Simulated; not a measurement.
# Na5SCoO2, a composed functional: a self-consistent calculation at fixed positions

Program: an electronic-structure code (development build), plane waves with its own PAW datasets. The cell is strained, with displaced atoms. It was generated, and needn't be a real material.

## Input

Lengths are in Å, energies in eV and positions fractional. Keys for the starting density, mixing and convergence are left out.

```yaml
crystal:
  lattice:
    - [4.516203, -5.0e-06, -2.6e-05]
    - [-5.0e-06, 4.516144, -4.5e-05]
    - [-4.6e-05, -7.9e-05, 7.912633]
  atoms:
    - { symbol: Na, position: [0.950972, 0.038393, 0.476234] }
    - { symbol: S, position: [0.511265, 0.502688, 0.488665] }
    - { symbol: Na, position: [0.992382, 0.528992, 0.271974] }
    - { symbol: Na, position: [0.510631, 0.022362, 0.228812] }
    - { symbol: Na, position: [0.008833, 0.476619, 0.754021] }
    - { symbol: Na, position: [0.543782, 0.019333, 0.77078] }
    - { symbol: Co, position: [0.045509, 0.999572, 0.989575] }
    - { symbol: O, position: [0.997851, 0.033095, 0.220574] }
    - { symbol: O, position: [1.3e-05, 0.962927, 0.771812] }
kpoints:
  mp_grid: { grid: [4, 4, 3], shift: [0.0, 0.0, 0.5] }
magnetization:
  spin_polarized: false
scf:
  occupations: { method: fermi_dirac }
hamiltonian:
  pseudopotentials: { kind: paw }
  xc: { exchange: b88, correlation: pbe }
basis:
  ecutwfc: 420
```

## Result

- Free energy: -14621.9464 eV per cell, -1624.6607 eV per atom (its zero depends on the PAW datasets)
- Energy extrapolated to zero smearing: -14621.7907 eV per cell
- Valence electrons: 80
- k-points at the start of the run: 26
- Spin: not polarised

Electrons near each atom are the smooth valence density's integral over a sphere (radii in Å: Na 1.40, S 1.32, Co 1.39, O 0.95). The spheres may overlap, only waves up to 11 Å⁻¹ are summed, and the values aren't ionic charges.

| Atom | Electrons |
|---|---|
| Na 1 | 8.53 |
| S 2 | 5.27 |
| Na 3 | 8.44 |
| Na 4 | 8.43 |
| Na 5 | 8.41 |
| Na 6 | 8.46 |
| Co 7 | 17.25 |
| O 8 | 5.67 |
| O 9 | 5.70 |

Long-wave Fourier components of the smooth valence density, as its integral over the cell times exp(-iG·r), in electrons:

| h k l | d, Å | Re | Im |
|---|---|---|---|
| 0 0 1 | 7.913 | 5.42 | -0.49 |
| 1 0 0 | 4.516 | 28.1 | 1.03 |
| 0 1 0 | 4.516 | 28.4 | -3.31 |
| 0 0 2 | 3.956 | -13.5 | 6.44 |
| 1 0 -1 | 3.922 | 9.51 | -6.68 |
| 0 1 -1 | 3.922 | 15.6 | 1.15 |
| 1 0 1 | 3.922 | 9.42 | -5.74 |
| 0 1 1 | 3.922 | 15.0 | 1.26 |
| 1 -1 0 | 3.193 | 3.44 | 0.05 |
| 1 1 0 | 3.193 | 4.81 | 1.10 |
| 1 0 -2 | 2.976 | 6.83 | -8.48 |
| 0 1 -2 | 2.976 | 8.13 | -0.71 |
| 1 0 2 | 2.976 | 5.74 | 1.31 |
| 0 1 2 | 2.976 | 7.25 | 0.53 |

This state isn't known to be the ground state.
